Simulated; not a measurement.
# Na2Sc2Se4, r2SCAN: a self-consistent calculation at fixed positions

Program: an electronic-structure code (development build), plane waves with its own PAW datasets. The cell is a crystal's, with a point defect. It was generated, and needn't be a real material.

## Input

Lengths are in Å, energies in eV and positions fractional. Keys for the starting density, mixing and convergence are left out.

```yaml
crystal:
  lattice:
    - [6.008013, 3.405471, -0.042665]
    - [-2.031496, 3.455397, 0.032323]
    - [-0.051626, -2.267663, 6.94719]
  atoms:
    - { symbol: Na, position: [0.016946, 0.043625, 0.013015] }
    - { symbol: Sc, position: [0.502492, 0.453343, 0.052019] }
    - { symbol: Sc, position: [0.263142, 0.738276, 0.501052] }
    - { symbol: Na, position: [0.708384, 0.262479, 0.552228] }
    - { symbol: Se, position: [0.117152, 0.378846, 0.726116] }
    - { symbol: Se, position: [0.594549, 0.825898, 0.695903] }
    - { symbol: Se, position: [0.333647, 0.136634, 0.301515] }
    - { symbol: Se, position: [0.909655, 0.61992, 0.24136] }
kpoints:
  mp_grid: { grid: [3, 5, 3], shift: [0.0, 0.0, 0.0] }
magnetization:
  spin_polarized: false
scf:
  occupations: { method: fermi_dirac }
  lower_state_search: "off"
hamiltonian:
  pseudopotentials: { kind: paw }
  xc: r2scan
basis:
  ecutwfc: 500
```

## Result

- Free energy: -29181.2962 eV per cell, -3647.6620 eV per atom (its zero depends on the PAW datasets)
- Energy extrapolated to zero smearing: -29181.2821 eV per cell
- Valence electrons: 104
- k-points at the start of the run: 23
- Spin: not polarised

Electrons near each atom are the smooth valence density's integral over a sphere (radii in Å: Na 1.40, Sc 1.40, Se 1.40). The spheres may overlap, only waves up to 11 Å⁻¹ are summed, and the values aren't ionic charges.

| Atom | Electrons |
|---|---|
| Na 1 | 8.36 |
| Sc 2 | 9.07 |
| Sc 3 | 9.62 |
| Na 4 | 8.54 |
| Se 5 | 15.03 |
| Se 6 | 15.19 |
| Se 7 | 15.22 |
| Se 8 | 15.02 |

Long-wave Fourier components of the smooth valence density, as its integral over the cell times exp(-iG·r), in electrons:

| h k l | d, Å | Re | Im |
|---|---|---|---|
| 0 0 1 | 6.955 | -11.3 | -1.11 |
| 1 0 0 | 6.799 | -0.23 | -8.60 |
| 1 0 -1 | 5.352 | 12.0 | 8.32 |
| 1 0 1 | 4.485 | 3.38 | -0.98 |
| 0 1 0 | 3.867 | -5.52 | -2.32 |
| 0 1 -1 | 3.834 | -1.32 | -2.82 |
| 0 0 2 | 3.478 | -17.3 | -15.0 |
| 1 -1 0 | 3.453 | 1.45 | -1.26 |
| 2 0 0 | 3.399 | 5.44 | -5.72 |
| 1 1 -1 | 3.393 | 1.83 | 0.00 |
| 1 0 -2 | 3.342 | -18.8 | -0.88 |
| 1 -1 1 | 3.290 | -19.9 | -7.42 |
| 2 0 -1 | 3.290 | -16.8 | 2.02 |
| 1 1 0 | 3.277 | -18.2 | -5.40 |

This state isn't known to be the ground state.
